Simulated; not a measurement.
# HoIn3, r2SCAN: a self-consistent calculation at fixed positions

Program: an electronic-structure code (development build), plane waves with its own PAW datasets. The cell is a known structure type with other elements put in, at an estimated volume. It was generated, and needn't be a real material.

## Input

Lengths are in Å, energies in eV and positions fractional. Keys for the starting density, mixing and convergence are left out.

```yaml
crystal:
  lattice:
    - [4.70135887, 0.0, 0.0]
    - [0.0, 4.70135887, 0.0]
    - [0.0, 0.0, 4.70135887]
  atoms:
    - { symbol: Ho, position: [0.0, 0.0, 0.0] }
    - { symbol: In, position: [0.0, 0.5, 0.5] }
    - { symbol: In, position: [0.5, 0.0, 0.5] }
    - { symbol: In, position: [0.5, 0.5, 0.0] }
kpoints:
  mp_grid: { grid: [4, 4, 4], shift: [0.0, 0.0, 0.0] }
magnetization:
  spin_polarized: false
scf:
  occupations: { method: fermi_dirac }
  lower_state_search: standard
hamiltonian:
  pseudopotentials: { kind: paw }
  xc: r2scan
basis:
  ecutwfc: 500
```

## Result

- Free energy: -28165.5409 eV per cell, -7041.3852 eV per atom (its zero depends on the PAW datasets)
- Energy extrapolated to zero smearing: -28165.3437 eV per cell
- Valence electrons: 60
- k-points at the start of the run: 36 (the crystal's symmetry wasn't imposed)
- Spin: not polarised

Electrons near each atom are the smooth valence density's integral over a sphere (radii in Å: Ho 1.40, In 1.40). The spheres may overlap, only waves up to 11 Å⁻¹ are summed, and the values aren't ionic charges.

| Atom | Electrons |
|---|---|
| Ho 1 | 18.87 |
| In 2 | 11.43 |
| In 3 | 11.43 |
| In 4 | 11.43 |

Long-wave Fourier components of the smooth valence density, as its integral over the cell times exp(-iG·r), in electrons:

| h k l | d, Å | Re | Im |
|---|---|---|---|
| 0 0 1 | 4.701 | 6.91 | 0.00 |
| 0 1 0 | 4.701 | 6.91 | 0.00 |
| 1 0 0 | 4.701 | 6.91 | 0.00 |
| 0 1 1 | 3.324 | 6.13 | 0.00 |
| 0 1 -1 | 3.324 | 6.13 | 0.00 |
| 1 0 1 | 3.324 | 6.13 | 0.00 |
| 1 0 -1 | 3.324 | 6.13 | 0.00 |
| 1 1 0 | 3.324 | 6.13 | 0.00 |
| 1 -1 0 | 3.324 | 6.13 | 0.00 |
| 1 1 1 | 2.714 | 33.1 | 0.00 |
| 1 1 -1 | 2.714 | 33.1 | 0.00 |
| 1 -1 1 | 2.714 | 33.1 | 0.00 |
| 1 -1 -1 | 2.714 | 33.1 | 0.00 |
| 0 0 2 | 2.351 | 28.7 | 0.00 |

This state isn't known to be the ground state.
